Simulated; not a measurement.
# Pt8Ho4, PBE +U: a self-consistent calculation at fixed positions

Program: an electronic-structure code (development build), plane waves with its own PAW datasets. The cell matches entry 1523545 of the Crystallography Open Database, at 1.014 times its volume per atom.

## Input

Lengths are in Å, energies in eV and positions fractional. Keys for the starting density, mixing and convergence are left out.

```yaml
crystal:
  lattice:
    - [0.0, 3.812934, 3.812934]
    - [7.625868, 0.0, 7.625868]
    - [3.812934, 3.812934, 0.0]
  atoms:
    - { symbol: Pt, position: [0.625, 0.3125, 0.625] }
    - { symbol: Pt, position: [0.625, 0.8125, 0.625] }
    - { symbol: Pt, position: [0.125, 0.3125, 0.625] }
    - { symbol: Pt, position: [0.125, 0.8125, 0.625] }
    - { symbol: Pt, position: [0.625, 0.3125, 0.125] }
    - { symbol: Pt, position: [0.625, 0.8125, 0.125] }
    - { symbol: Pt, position: [0.625, 0.0625, 0.625] }
    - { symbol: Pt, position: [0.625, 0.5625, 0.625] }
    - { symbol: Ho, position: [0.0, 0.0, 0.0], spin: 4.0 }
    - { symbol: Ho, position: [0.0, 0.5, 0.0], spin: -4.0 }
    - { symbol: Ho, position: [0.25, 0.125, 0.25], spin: 4.0 }
    - { symbol: Ho, position: [0.25, 0.625, 0.25], spin: -4.0 }
kpoints:
  mp_grid: { grid: [4, 2, 4], shift: [0.0, 0.5, 0.0] }
magnetization:
  spin_polarized: true
scf:
  occupations: { method: fermi_dirac, width: 0.0625 }
hamiltonian:
  pseudopotentials: { kind: paw }
  xc: pbe
  hubbard:
    projectors: all-electron-ortho-atomic
    sites: [{ species: Ho, l: f, u_eff: 2.57 }]
basis:
  ecutwfc: 420
```

## Result

- Free energy: -145472.4988 eV per cell, -12122.7082 eV per atom (its zero depends on the PAW datasets)
- Energy extrapolated to zero smearing: -145472.4014 eV per cell
- Valence electrons: 228
- k-points at the start of the run: 16 (the crystal's symmetry wasn't imposed)
- Spin: collinear

Electrons near each atom are the smooth valence density's integral over a sphere (radii in Å: Pt 1.40, Ho 1.40). The spheres may overlap, only waves up to 11 Å⁻¹ are summed, and the values aren't ionic charges. The spin moments are the program's own, from other spheres that don't overlap.

| Atom | Electrons | Spin moment, μB |
|---|---|---|
| Pt 1 | 17.16 | 0.00 |
| Pt 2 | 17.16 | 0.00 |
| Pt 3 | 17.16 | 0.00 |
| Pt 4 | 17.16 | 0.00 |
| Pt 5 | 17.16 | 0.00 |
| Pt 6 | 17.16 | 0.00 |
| Pt 7 | 17.15 | -0.01 |
| Pt 8 | 17.15 | 0.01 |
| Ho 9 | 18.88 | 3.71 |
| Ho 10 | 18.88 | -3.71 |
| Ho 11 | 18.88 | 3.71 |
| Ho 12 | 18.88 | -3.71 |

Long-wave Fourier components of the smooth valence density, as its integral over the cell times exp(-iG·r), in electrons:

| h k l | d, Å | Re | Im |
|---|---|---|---|
| 0 0 1 | 4.403 | -6.75 | 6.75 |
| 0 2 0 | 4.403 | -6.75 | 6.75 |
| 1 0 0 | 4.403 | -6.75 | 6.75 |
| 1 2 1 | 4.403 | -6.75 | -6.75 |
| 1 4 1 | 2.696 | 49.6 | 0.00 |
| 2 2 1 | 2.696 | 49.5 | 0.00 |
| 0 2 -1 | 2.696 | 49.6 | 0.00 |
| 1 0 -1 | 2.696 | 49.5 | 0.00 |
| 1 2 2 | 2.696 | 49.5 | 0.00 |
| 1 -2 0 | 2.696 | 49.6 | 0.00 |
| 1 4 2 | 2.299 | 44.2 | -44.2 |
| 2 2 2 | 2.299 | 44.2 | -44.2 |
| 0 2 2 | 2.299 | 44.2 | 44.2 |
| 0 4 1 | 2.299 | 44.2 | 44.2 |

This state isn't known to be the ground state. An open f shell has many self-consistent states, and a run often ends in a higher one.
